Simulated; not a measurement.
# ZnNi, a composed functional: a self-consistent calculation at fixed positions

Program: an electronic-structure code (development build), plane waves with its own PAW datasets. The cell matches entry 1523094 of the Crystallography Open Database, at 0.999 times its volume per atom.

## Input

Lengths are in Å, energies in eV and positions fractional. Keys for the starting density, mixing and convergence are left out.

```yaml
crystal:
  lattice:
    - [0.0, 2.70411993, 2.70411993]
    - [2.70411993, 0.0, 2.70411993]
    - [2.70411993, 2.70411993, 0.0]
  atoms:
    - { symbol: Zn, position: [0.25, 0.25, 0.25] }
    - { symbol: Ni, position: [0.0, 0.0, 0.0], spin: 2.0 }
kpoints:
  mp_grid: { grid: [6, 6, 6], shift: [0, 0, 0] }
magnetization:
  spin_polarized: true
scf:
  occupations: { method: fermi_dirac }
hamiltonian:
  pseudopotentials: { kind: paw }
  xc: { exchange: pbe, correlation: pbe, exx: { coeff: 0.42 } }
basis:
  ecutwfc: 420
```

## Result

- Free energy: -9154.6398 eV per cell, -4577.3199 eV per atom (its zero depends on the PAW datasets)
- Energy extrapolated to zero smearing: -9154.6380 eV per cell
- Valence electrons: 30
- k-points at the start of the run: 16
- Spin: collinear
- Total spin moment of the cell: about 0.9 μB

Electrons near each atom are the smooth valence density's integral over a sphere (radii in Å: Zn 1.40, Ni 1.38). The spheres may overlap, only waves up to 11 Å⁻¹ are summed, and the values aren't ionic charges. The spin moments are the program's own, from other spheres that don't overlap.

| Atom | Electrons | Spin moment, μB |
|---|---|---|
| Zn 1 | 11.32 | -0.01 |
| Ni 2 | 17.40 | 0.99 |

Long-wave Fourier components of the smooth valence density, as its integral over the cell times exp(-iG·r), in electrons:

| h k l | d, Å | Re | Im |
|---|---|---|---|
| 0 0 1 | 3.122 | 13.8 | -8.59 |
| 0 1 0 | 3.122 | 13.8 | -8.59 |
| 1 0 0 | 3.122 | 13.8 | -8.59 |
| 1 1 1 | 3.122 | 13.8 | 8.59 |
| 0 1 1 | 2.704 | 4.89 | 0.00 |
| 1 0 1 | 2.704 | 5.07 | 0.00 |
| 1 1 0 | 2.704 | 4.89 | 0.00 |
| 0 1 -1 | 1.912 | 16.5 | 0.00 |
| 1 0 -1 | 1.912 | 16.3 | 0.00 |
| 1 1 2 | 1.912 | 16.5 | 0.00 |
| 1 2 1 | 1.912 | 16.3 | 0.00 |
| 1 -1 0 | 1.912 | 16.5 | 0.00 |
| 2 1 1 | 1.912 | 16.5 | 0.00 |
| 0 1 2 | 1.631 | 8.65 | 5.35 |

This state isn't known to be the ground state.
